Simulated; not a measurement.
# Zn2Cr4F8, r2SCAN: a self-consistent calculation at fixed positions

Program: an electronic-structure code (development build), plane waves with its own PAW datasets. The cell is a slab in vacuum. It was generated, and needn't be a real material.

## Input

Lengths are in Å, energies in eV and positions fractional. Keys for the starting density, mixing and convergence are left out.

```yaml
crystal:
  lattice:
    - [5.966226, 0.0, 0.0]
    - [2.981661, -5.167609, 0.0]
    - [0.0, 0.0, 11.95227]
  atoms:
    - { symbol: Zn, position: [0.682239, 0.686714, 0.383305] }
    - { symbol: Zn, position: [0.687084, 0.690551, 0.076455] }
    - { symbol: Cr, position: [0.177844, 0.191578, 0.228551] }
    - { symbol: Cr, position: [0.185021, 0.686899, 0.226969] }
    - { symbol: Cr, position: [0.024064, 0.024294, 0.025992] }
    - { symbol: Cr, position: [0.68021, 0.19314, 0.230073] }
    - { symbol: F, position: [0.485809, 0.494534, 0.319813] }
    - { symbol: F, position: [0.879423, 0.29576, 0.136245] }
    - { symbol: F, position: [0.352217, 0.357663, 0.154378] }
    - { symbol: F, position: [0.299116, 0.880472, 0.136159] }
    - { symbol: F, position: [0.495231, 0.074895, 0.319951] }
    - { symbol: F, position: [0.873898, 0.887171, 0.138555] }
    - { symbol: F, position: [0.070152, 0.483764, 0.3207] }
    - { symbol: F, position: [0.021397, 0.016908, 0.305462] }
kpoints:
  mp_grid: { grid: [4, 4, 1], shift: [0.0, 0.0, 0.0] }
magnetization:
  spin_polarized: false
scf:
  occupations: { method: fermi_dirac, width: 0.1287 }
  lower_state_search: "off"
hamiltonian:
  pseudopotentials: { kind: paw }
  xc: r2scan
basis:
  ecutwfc: 500
```

## Result

- Free energy: -26649.0664 eV per cell, -1903.5047 eV per atom (its zero depends on the PAW datasets)
- Energy extrapolated to zero smearing: -26648.4361 eV per cell
- Valence electrons: 136
- k-points at the start of the run: 10
- Spin: not polarised

Electrons near each atom are the smooth valence density's integral over a sphere (radii in Å: Zn 1.40, Cr 1.40, F 0.96). The spheres may overlap, only waves up to 11 Å⁻¹ are summed, and the values aren't ionic charges.

| Atom | Electrons |
|---|---|
| Zn 1 | 11.04 |
| Zn 2 | 11.11 |
| Cr 3 | 14.32 |
| Cr 4 | 14.29 |
| Cr 5 | 13.44 |
| Cr 6 | 14.38 |
| F 7 | 6.81 |
| F 8 | 6.88 |
| F 9 | 6.85 |
| F 10 | 6.87 |
| F 11 | 6.79 |
| F 12 | 6.86 |
| F 13 | 6.80 |
| F 14 | 6.83 |

Long-wave Fourier components of the smooth valence density, as its integral over the cell times exp(-iG·r), in electrons:

| h k l | d, Å | Re | Im |
|---|---|---|---|
| 0 0 1 | 11.952 | 26.5 | -102 |
| 0 0 2 | 5.976 | -39.4 | -18.1 |
| 1 0 0 | 5.168 | 10.9 | -0.19 |
| 0 1 0 | 5.168 | 10.6 | -0.85 |
| 1 1 0 | 5.167 | 10.3 | -4.77 |
| 1 0 1 | 4.743 | 8.59 | -5.05 |
| 1 0 -1 | 4.743 | 21.1 | 2.80 |
| 0 1 1 | 4.743 | 7.87 | -4.37 |
| 0 1 -1 | 4.743 | 21.8 | 2.47 |
| 1 1 1 | 4.742 | 18.1 | -11.1 |
| 1 1 -1 | 4.742 | 9.54 | 1.32 |
| 0 0 3 | 3.984 | 5.34 | 3.83 |
| 1 0 2 | 3.909 | -0.63 | 7.48 |
| 1 0 -2 | 3.909 | 6.98 | 28.2 |

This state isn't known to be the ground state.
